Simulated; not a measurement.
# Cd3Cl6Sr2Ag2Bi2, PBE: a self-consistent calculation at fixed positions

Program: an electronic-structure code (development build), plane waves with its own PAW datasets. The cell is a stack of two films. It was generated, and needn't be a real material.

## Input

Lengths are in Å, energies in eV and positions fractional. Keys for the starting density, mixing and convergence are left out.

```yaml
crystal:
  lattice:
    - [4.287816, 0.047543, 0.148709]
    - [-2.102734, 3.768544, -0.044398]
    - [0.857473, 0.199452, 24.474215]
  atoms:
    - { symbol: Cd, position: [0.291267, 0.52944, 0.089421] }
    - { symbol: Cd, position: [0.98232, 0.865479, 0.270794] }
    - { symbol: Cd, position: [0.627492, 0.255553, 0.451107] }
    - { symbol: Cl, position: [0.610713, 0.166266, 0.043332] }
    - { symbol: Cl, position: [0.275521, 0.559222, 0.226924] }
    - { symbol: Cl, position: [0.94966, 0.834679, 0.41313] }
    - { symbol: Cl, position: [0.940508, 0.823392, 0.138217] }
    - { symbol: Cl, position: [0.664029, 0.216016, 0.31622] }
    - { symbol: Cl, position: [0.307653, 0.563214, 0.488727] }
    - { symbol: Sr, position: [0.026688, 0.831621, 0.923259] }
    - { symbol: Sr, position: [0.067542, 0.779305, 0.723203] }
    - { symbol: Ag, position: [0.414412, 0.551759, 0.612468] }
    - { symbol: Ag, position: [0.689348, 0.132047, 0.829803] }
    - { symbol: Bi, position: [0.355327, 0.466803, 0.821642] }
    - { symbol: Bi, position: [0.746166, 0.134711, 0.60714] }
kpoints:
  mp_grid: { grid: [5, 5, 1], shift: [0.5, 0.0, 0.0] }
magnetization:
  spin_polarized: false
scf:
  occupations: { method: fermi_dirac }
  lower_state_search: "off"
hamiltonian:
  pseudopotentials: { kind: paw }
  xc: pbe
basis:
  ecutwfc: 420
```

## Result

- Free energy: -78309.0596 eV per cell, -5220.6040 eV per atom (its zero depends on the PAW datasets)
- Energy extrapolated to zero smearing: -78308.9881 eV per cell
- Valence electrons: 190
- k-points at the start of the run: 13
- Spin: not polarised

Electrons near each atom are the smooth valence density's integral over a sphere (radii in Å: Cd 1.40, Cl 1.28, Sr 1.40, Ag 1.40, Bi 1.40). The spheres may overlap, only waves up to 11 Å⁻¹ are summed, and the values aren't ionic charges.

| Atom | Electrons |
|---|---|
| Cd 1 | 18.52 |
| Cd 2 | 18.53 |
| Cd 3 | 18.63 |
| Cl 4 | 6.19 |
| Cl 5 | 6.25 |
| Cl 6 | 6.28 |
| Cl 7 | 6.19 |
| Cl 8 | 6.21 |
| Cl 9 | 6.26 |
| Sr 10 | 8.00 |
| Sr 11 | 8.00 |
| Ag 12 | 18.55 |
| Ag 13 | 18.50 |
| Bi 14 | 13.26 |
| Bi 15 | 13.24 |

Long-wave Fourier components of the smooth valence density, as its integral over the cell times exp(-iG·r), in electrons:

| h k l | d, Å | Re | Im |
|---|---|---|---|
| 0 0 1 | 24.428 | -11.6 | 4.96 |
| 0 0 2 | 12.214 | -7.42 | -2.28 |
| 0 0 3 | 8.143 | -20.6 | 0.29 |
| 0 0 4 | 6.107 | -20.4 | -31.7 |
| 0 0 5 | 4.886 | 5.27 | -61.1 |
| 0 0 6 | 4.071 | -26.6 | 53.8 |
| 0 1 0 | 3.791 | -9.46 | -2.60 |
| 1 0 0 | 3.761 | -12.1 | 3.78 |
| 1 0 1 | 3.756 | 6.85 | -39.5 |
| 0 1 1 | 3.755 | 14.3 | 6.57 |
| 0 1 -1 | 3.738 | -15.2 | 14.8 |
| 1 -1 0 | 3.693 | -4.64 | 11.6 |
| 1 -1 1 | 3.681 | -15.5 | -2.48 |
| 1 0 -1 | 3.679 | 15.9 | 4.08 |

This state isn't known to be the ground state.
